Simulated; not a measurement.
# ScO6SbBa2, r2SCAN: a self-consistent calculation at fixed positions

Program: an electronic-structure code (development build), plane waves with its own PAW datasets. The cell is a known structure type with other elements put in, then strained and with its atoms displaced. It was generated, and needn't be a real material.

## Input

Lengths are in Å, energies in eV and positions fractional. Keys for the starting density, mixing and convergence are left out.

```yaml
crystal:
  lattice:
    - [-0.020871, 4.182746, 4.307026]
    - [4.183189, -0.020182, 4.306337]
    - [4.254368, 4.253236, -0.091362]
  atoms:
    - { symbol: Sc, position: [0.514703, 0.499208, 0.49962] }
    - { symbol: O, position: [0.77129, 0.233406, 0.233133] }
    - { symbol: O, position: [0.238984, 0.775829, 0.22053] }
    - { symbol: O, position: [0.239679, 0.766932, 0.750358] }
    - { symbol: O, position: [0.77625, 0.228774, 0.76134] }
    - { symbol: O, position: [0.22444, 0.246933, 0.772232] }
    - { symbol: O, position: [0.766836, 0.773497, 0.22711] }
    - { symbol: Sb, position: [0.996936, 0.98822, 0.012357] }
    - { symbol: Ba, position: [0.256638, 0.242332, 0.250738] }
    - { symbol: Ba, position: [0.743168, 0.75406, 0.747809] }
kpoints:
  mp_grid: { grid: [4, 4, 4], shift: [0.0, 0.0, 0.0] }
magnetization:
  spin_polarized: false
scf:
  occupations: { method: fermi_dirac, width: 0.0409 }
  lower_state_search: "off"
hamiltonian:
  pseudopotentials: { kind: paw }
  xc: r2scan
basis:
  ecutwfc: 500
```

## Result

- Free energy: -23992.7042 eV per cell, -2399.2704 eV per atom (its zero depends on the PAW datasets)
- Energy extrapolated to zero smearing: -23992.7042 eV per cell
- Valence electrons: 82
- k-points at the start of the run: 36
- Spin: not polarised

Electrons near each atom are the smooth valence density's integral over a sphere (radii in Å: Sc 1.40, O 0.95, Sb 1.40, Ba 1.40). The spheres may overlap, only waves up to 11 Å⁻¹ are summed, and the values aren't ionic charges.

| Atom | Electrons |
|---|---|
| Sc 1 | 9.39 |
| O 2 | 5.73 |
| O 3 | 5.75 |
| O 4 | 5.70 |
| O 5 | 5.72 |
| O 6 | 5.65 |
| O 7 | 5.75 |
| Sb 8 | 13.92 |
| Ba 9 | 7.33 |
| Ba 10 | 7.33 |

Long-wave Fourier components of the smooth valence density, as its integral over the cell times exp(-iG·r), in electrons:

| h k l | d, Å | Re | Im |
|---|---|---|---|
| 0 0 1 | 5.018 | 6.71 | -0.75 |
| 1 0 0 | 4.909 | 6.60 | 0.88 |
| 0 1 0 | 4.908 | 7.39 | 0.68 |
| 1 1 1 | 4.879 | 5.99 | 0.81 |
| 1 1 0 | 4.351 | 18.4 | -0.47 |
| 0 1 1 | 4.228 | 18.3 | -0.92 |
| 1 0 1 | 4.227 | 18.5 | -0.99 |
| 1 0 -1 | 3.065 | 13.3 | -0.16 |
| 0 1 -1 | 3.064 | 13.4 | 2.17 |
| 1 1 2 | 3.007 | 12.8 | -2.32 |
| 2 1 1 | 3.001 | 12.8 | -0.32 |
| 1 2 1 | 3.001 | 12.7 | 1.05 |
| 1 -1 0 | 2.972 | 12.8 | 0.27 |
| 1 1 -1 | 2.644 | 0.99 | 1.76 |

This state isn't known to be the ground state.
